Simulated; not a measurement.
# Cd3Nb, PBE: a self-consistent calculation at fixed positions

Program: an electronic-structure code (development build), plane waves with its own PAW datasets. The cell is disordered. It was generated, and needn't be a real material.

## Input

Lengths are in Å, energies in eV and positions fractional. Keys for the starting density, mixing and convergence are left out.

```yaml
crystal:
  lattice:
    - [5.139537, 0.333373, -0.02542]
    - [-0.203394, 4.12863, -0.791745]
    - [-0.329192, -0.42146, 3.62823]
  atoms:
    - { symbol: Cd, position: [0.692468, 0.725328, 0.60936] }
    - { symbol: Cd, position: [0.909648, 0.330941, 0.994932] }
    - { symbol: Cd, position: [0.192246, 0.641994, 0.641183] }
    - { symbol: Nb, position: [0.458534, 0.127926, 0.211202] }
kpoints:
  mp_grid: { grid: [4, 5, 5], shift: [0.0, 0.0, 0.0] }
magnetization:
  spin_polarized: false
scf:
  occupations: { method: methfessel_paxton, width: 0.025 }
  lower_state_search: "off"
hamiltonian:
  pseudopotentials: { kind: paw }
  xc: pbe
basis:
  ecutwfc: 420
```

## Result

- Free energy: -29311.8962 eV per cell, -7327.9740 eV per atom (its zero depends on the PAW datasets)
- Energy extrapolated to zero smearing: -29311.8962 eV per cell
- Valence electrons: 73
- k-points at the start of the run: 51
- Spin: not polarised

Electrons near each atom are the smooth valence density's integral over a sphere (radii in Å: Cd 1.40, Nb 1.40). The spheres may overlap, only waves up to 11 Å⁻¹ are summed, and the values aren't ionic charges.

| Atom | Electrons |
|---|---|
| Cd 1 | 19.26 |
| Cd 2 | 19.09 |
| Cd 3 | 19.15 |
| Nb 4 | 11.34 |

Long-wave Fourier components of the smooth valence density, as its integral over the cell times exp(-iG·r), in electrons:

| h k l | d, Å | Re | Im |
|---|---|---|---|
| 1 0 0 | 5.123 | 4.68 | 6.62 |
| 0 1 0 | 4.022 | -13.9 | 7.68 |
| 0 0 1 | 3.487 | -4.04 | 13.6 |
| 1 -1 0 | 3.186 | -15.4 | 7.55 |
| 1 1 0 | 3.141 | -10.3 | -5.02 |
| 0 1 -1 | 3.130 | 23.2 | -17.6 |
| 1 0 -1 | 3.029 | 10.6 | -2.35 |
| 1 1 -1 | 2.771 | 4.97 | -17.0 |
| 1 0 1 | 2.755 | 9.81 | 11.4 |
| 1 -1 1 | 2.581 | -22.4 | 1.12 |
| 2 0 0 | 2.562 | -8.02 | -2.29 |
| 0 1 1 | 2.318 | -15.2 | -33.5 |
| 1 -1 -1 | 2.175 | -3.47 | -0.26 |
| 2 -1 0 | 2.175 | -14.9 | 22.1 |

This state isn't known to be the ground state.
